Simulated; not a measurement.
# Co2Al4O8, r2SCAN: a self-consistent calculation at fixed positions

Program: an electronic-structure code (development build), plane waves with its own PAW datasets. The cell is a known structure type with other elements put in, at an estimated volume. It was generated, and needn't be a real material.

## Input

Lengths are in Å, energies in eV and positions fractional. Keys for the starting density, mixing and convergence are left out.

```yaml
crystal:
  lattice:
    - [0.0, 3.92659104, 3.92659104]
    - [3.92659104, 0.0, 3.92659104]
    - [3.92659104, 3.92659104, 0.0]
  atoms:
    - { symbol: Co, position: [0.125, 0.125, 0.125] }
    - { symbol: Co, position: [0.875, 0.875, 0.875] }
    - { symbol: Al, position: [0.5, 0.5, 0.5] }
    - { symbol: Al, position: [0.0, 0.5, 0.5] }
    - { symbol: Al, position: [0.5, 0.5, 0.0] }
    - { symbol: Al, position: [0.5, 0.0, 0.5] }
    - { symbol: O, position: [0.2646, 0.2646, 0.2646] }
    - { symbol: O, position: [0.2938, 0.7354, 0.7354] }
    - { symbol: O, position: [0.2646, 0.2646, 0.7062] }
    - { symbol: O, position: [0.7354, 0.2938, 0.7354] }
    - { symbol: O, position: [0.7062, 0.2646, 0.2646] }
    - { symbol: O, position: [0.7354, 0.7354, 0.7354] }
    - { symbol: O, position: [0.2646, 0.7062, 0.2646] }
    - { symbol: O, position: [0.7354, 0.7354, 0.2938] }
kpoints:
  mp_grid: { grid: [4, 4, 4], shift: [0.0, 0.0, 0.0] }
magnetization:
  spin_polarized: false
scf:
  occupations: { method: fermi_dirac }
  lower_state_search: "off"
hamiltonian:
  pseudopotentials: { kind: paw }
  xc: r2scan
basis:
  ecutwfc: 500
```

## Result

- Free energy: -16985.1332 eV per cell, -1213.2238 eV per atom (its zero depends on the PAW datasets)
- Energy extrapolated to zero smearing: -16984.9370 eV per cell
- Valence electrons: 94
- k-points at the start of the run: 8
- Spin: not polarised

Electrons near each atom are the smooth valence density's integral over a sphere (radii in Å: Co 1.39, Al 1.40, O 0.95). The spheres may overlap, only waves up to 11 Å⁻¹ are summed, and the values aren't ionic charges.

| Atom | Electrons |
|---|---|
| Co 1 | 17.26 |
| Co 2 | 17.26 |
| Al 3 | 4.58 |
| Al 4 | 4.58 |
| Al 5 | 4.58 |
| Al 6 | 4.58 |
| O 7 | 5.97 |
| O 8 | 5.97 |
| O 9 | 5.97 |
| O 10 | 5.97 |
| O 11 | 5.97 |
| O 12 | 5.97 |
| O 13 | 5.97 |
| O 14 | 5.97 |

Long-wave Fourier components of the smooth valence density, as its integral over the cell times exp(-iG·r), in electrons:

| h k l | d, Å | Re | Im |
|---|---|---|---|
| 0 0 1 | 4.534 | 12.0 | 0.00 |
| 0 1 0 | 4.534 | 12.0 | 0.00 |
| 1 0 0 | 4.534 | 12.0 | 0.00 |
| 1 1 1 | 4.534 | -12.0 | 0.00 |
| 0 1 -1 | 2.776 | 25.2 | 0.00 |
| 1 0 -1 | 2.776 | 25.2 | 0.00 |
| 1 1 2 | 2.776 | -25.2 | 0.00 |
| 1 2 1 | 2.776 | -25.2 | 0.00 |
| 1 -1 0 | 2.776 | 25.2 | 0.00 |
| 2 1 1 | 2.776 | -25.2 | 0.00 |
| 0 1 2 | 2.368 | -14.2 | 0.00 |
| 0 2 1 | 2.368 | -14.2 | 0.00 |
| 1 0 2 | 2.368 | -14.2 | 0.00 |
| 1 1 -1 | 2.368 | 14.2 | 0.00 |

This state isn't known to be the ground state.
